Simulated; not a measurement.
# IrNbGe, r2SCAN0: a self-consistent calculation at fixed positions

Program: an electronic-structure code (development build), plane waves with its own PAW datasets. The cell is a known structure type with other elements put in, at an estimated volume. It was generated, and needn't be a real material.

## Input

Lengths are in Å, energies in eV and positions fractional. Keys for the starting density, mixing and convergence are left out.

```yaml
crystal:
  lattice:
    - [0.0, 2.850889, 2.850889]
    - [2.850889, 0.0, 2.850889]
    - [2.850889, 2.850889, 0.0]
  atoms:
    - { symbol: Ir, position: [0.5, 0.5, 0.5], spin: 1.0 }
    - { symbol: Nb, position: [0.0, 0.0, 0.0], spin: -1.0 }
    - { symbol: Ge, position: [0.25, 0.25, 0.25], spin: 0.0 }
kpoints:
  mp_grid: { grid: [3, 3, 3], shift: [0, 0, 0] }
magnetization:
  spin_polarized: true
scf:
  occupations: { method: fermi_dirac }
hamiltonian:
  pseudopotentials: { kind: paw }
  xc: r2scan0
basis:
  ecutwfc: 500
```

## Result

The hybrid ran on the mesh above. Its free energy and density were then corrected to a 6×6×6 mesh, by adding the change that an r2SCAN run showed between the two meshes.

- Free energy: -20809.1598 eV per cell, -6936.3866 eV per atom (its zero depends on the PAW datasets)
- Valence electrons: 44
- Spin: collinear
- Total spin moment of the cell: about -0.2 μB

Electrons near each atom are the smooth valence density's integral over a sphere (radii in Å: Ir 1.40, Nb 1.40, Ge 1.40). The spheres may overlap, only waves up to 11 Å⁻¹ are summed, and the values aren't ionic charges. The spin moments are the program's own, from other spheres that don't overlap.

| Atom | Electrons | Spin moment, μB |
|---|---|---|
| Ir 1 | 16.43 | 0.00 |
| Nb 2 | 11.60 | -0.18 |
| Ge 3 | 14.11 | 0.00 |

Long-wave Fourier components of the smooth valence density, as the integral over the cell of the density times exp(-iG·r), in electrons:

| h k l | d, Å | Re | Im |
|---|---|---|---|
| 0 0 1 | 3.292 | -3.48 | -10.2 |
| 0 1 0 | 3.292 | -3.48 | -10.2 |
| 1 0 0 | 3.292 | -3.50 | -10.2 |
| 1 1 1 | 3.292 | -3.48 | 10.2 |
| 0 1 1 | 2.851 | 6.37 | 0.00 |
| 1 0 1 | 2.851 | 6.38 | 0.00 |
| 1 1 0 | 2.851 | 6.37 | 0.00 |
| 0 1 -1 | 2.016 | 16.8 | 0.00 |
| 1 0 -1 | 2.016 | 16.8 | 0.00 |
| 1 1 2 | 2.016 | 16.8 | 0.00 |
| 1 -1 0 | 2.016 | 16.8 | 0.00 |
| 1 2 1 | 2.016 | 16.8 | 0.00 |
| 2 1 1 | 2.016 | 16.8 | 0.00 |
| 0 1 2 | 1.719 | -1.42 | 6.34 |

This state isn't known to be the ground state. The atoms' spin moments are those before the correction to the finer mesh.
